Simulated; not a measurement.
# Mg8Pb8Li15Mo, a composed functional: a self-consistent calculation at fixed positions

Program: an electronic-structure code (development build), plane waves with its own PAW datasets. The cell is a crystal's, with a point defect. It was generated, and needn't be a real material.

## Input

Lengths are in Å, energies in eV and positions fractional. Keys for the starting density, mixing and convergence are left out.

```yaml
crystal:
  lattice:
    - [0.000473, 6.926663, 6.93578]
    - [6.936929, -0.002159, 6.938411]
    - [6.93047, 6.922835, 0.004301]
  atoms:
    - { symbol: Mg, position: [0.053405, 0.969187, 0.008438] }
    - { symbol: Mg, position: [0.031394, 0.013006, 0.5308] }
    - { symbol: Mg, position: [0.96683, 0.498051, 0.031897] }
    - { symbol: Mg, position: [0.996385, 0.497115, 0.482584] }
    - { symbol: Mg, position: [0.485002, 0.008726, 0.055574] }
    - { symbol: Mg, position: [0.499918, 0.966539, 0.549537] }
    - { symbol: Mg, position: [0.497982, 0.524228, 0.99486] }
    - { symbol: Mg, position: [0.509535, 0.45558, 0.50353] }
    - { symbol: Pb, position: [0.265877, 0.243484, 0.277041] }
    - { symbol: Pb, position: [0.261859, 0.219993, 0.797146] }
    - { symbol: Pb, position: [0.285819, 0.728918, 0.251447] }
    - { symbol: Pb, position: [0.235583, 0.756132, 0.761716] }
    - { symbol: Pb, position: [0.760209, 0.268906, 0.225356] }
    - { symbol: Pb, position: [0.716785, 0.239596, 0.812843] }
    - { symbol: Pb, position: [0.783174, 0.753151, 0.257822] }
    - { symbol: Pb, position: [0.742257, 0.713786, 0.783865] }
    - { symbol: Li, position: [0.136826, 0.117579, 0.140407] }
    - { symbol: Li, position: [0.184644, 0.09927, 0.622261] }
    - { symbol: Li, position: [0.124912, 0.618089, 0.143113] }
    - { symbol: Li, position: [0.140708, 0.605878, 0.642241] }
    - { symbol: Li, position: [0.586577, 0.132056, 0.178751] }
    - { symbol: Li, position: [0.653644, 0.133096, 0.604048] }
    - { symbol: Li, position: [0.615194, 0.617843, 0.152006] }
    - { symbol: Li, position: [0.604281, 0.656533, 0.601179] }
    - { symbol: Li, position: [0.32625, 0.356837, 0.418827] }
    - { symbol: Li, position: [0.349827, 0.429915, 0.867156] }
    - { symbol: Li, position: [0.370873, 0.8327, 0.348701] }
    - { symbol: Li, position: [0.370109, 0.896747, 0.839502] }
    - { symbol: Li, position: [0.911221, 0.372084, 0.388686] }
    - { symbol: Mo, position: [0.874558, 0.375814, 0.842909] }
    - { symbol: Li, position: [0.906137, 0.885772, 0.381947] }
    - { symbol: Li, position: [0.874564, 0.889865, 0.857796] }
kpoints:
  mp_grid: { grid: [3, 3, 3], shift: [0.5, 0.0, 0.0] }
magnetization:
  spin_polarized: false
scf:
  occupations: { method: fermi_dirac }
  lower_state_search: "off"
hamiltonian:
  pseudopotentials: { kind: paw }
  xc: { exchange: r2scan, correlation: pbesol }
basis:
  ecutwfc: 500
```

## Result

- Free energy: -118969.7294 eV per cell, -3717.8040 eV per atom (its zero depends on the PAW datasets)
- Energy extrapolated to zero smearing: -118969.5759 eV per cell
- Valence electrons: 251
- k-points at the start of the run: 14
- Spin: not polarised

Electrons near each atom are the smooth valence density's integral over a sphere (radii in Å: Mg 1.40, Pb 1.40, Li 1.40, Mo 1.40). The spheres may overlap, only waves up to 11 Å⁻¹ are summed, and the values aren't ionic charges.

| Atom | Electrons |
|---|---|
| Mg 1 | 8.77 |
| Mg 2 | 8.82 |
| Mg 3 | 8.76 |
| Mg 4 | 8.90 |
| Mg 5 | 8.76 |
| Mg 6 | 8.86 |
| Mg 7 | 8.79 |
| Mg 8 | 8.78 |
| Pb 9 | 12.21 |
| Pb 10 | 12.12 |
| Pb 11 | 12.21 |
| Pb 12 | 12.19 |
| Pb 13 | 12.10 |
| Pb 14 | 12.15 |
| Pb 15 | 12.12 |
| Pb 16 | 12.15 |
| Li 17 | 2.65 |
| Li 18 | 2.79 |
| Li 19 | 2.71 |
| Li 20 | 2.54 |
| Li 21 | 2.72 |
| Li 22 | 2.54 |
| Li 23 | 2.76 |
| Li 24 | 2.66 |
| Li 25 | 2.72 |
| Li 26 | 2.67 |
| Li 27 | 2.94 |
| Li 28 | 2.86 |
| Li 29 | 2.64 |
| Mo 30 | 12.41 |
| Li 31 | 2.51 |
| Li 32 | 2.61 |

Long-wave Fourier components of the smooth valence density, as the integral over the cell of the density times exp(-iG·r), in electrons:

| h k l | d, Å | Re | Im |
|---|---|---|---|
| 0 1 0 | 8.008 | -8.79 | -5.60 |
| 1 1 1 | 8.005 | 15.0 | -3.24 |
| 1 0 0 | 8.004 | 2.83 | 0.54 |
| 0 0 1 | 7.998 | 13.3 | 5.42 |
| 1 1 0 | 6.935 | -0.56 | -18.5 |
| 0 1 1 | 6.934 | 0.22 | -3.98 |
| 1 0 1 | 6.926 | -1.95 | 11.1 |
| 1 2 1 | 4.906 | -7.25 | 13.1 |
| 1 -1 0 | 4.902 | -10.5 | -14.2 |
| 2 1 1 | 4.901 | 10.3 | 9.41 |
| 1 0 -1 | 4.901 | 6.22 | 5.90 |
| 0 1 -1 | 4.900 | -7.55 | -3.68 |
| 1 1 2 | 4.898 | 6.65 | -0.94 |
| 0 2 1 | 4.183 | -7.34 | -0.22 |

This state isn't known to be the ground state.
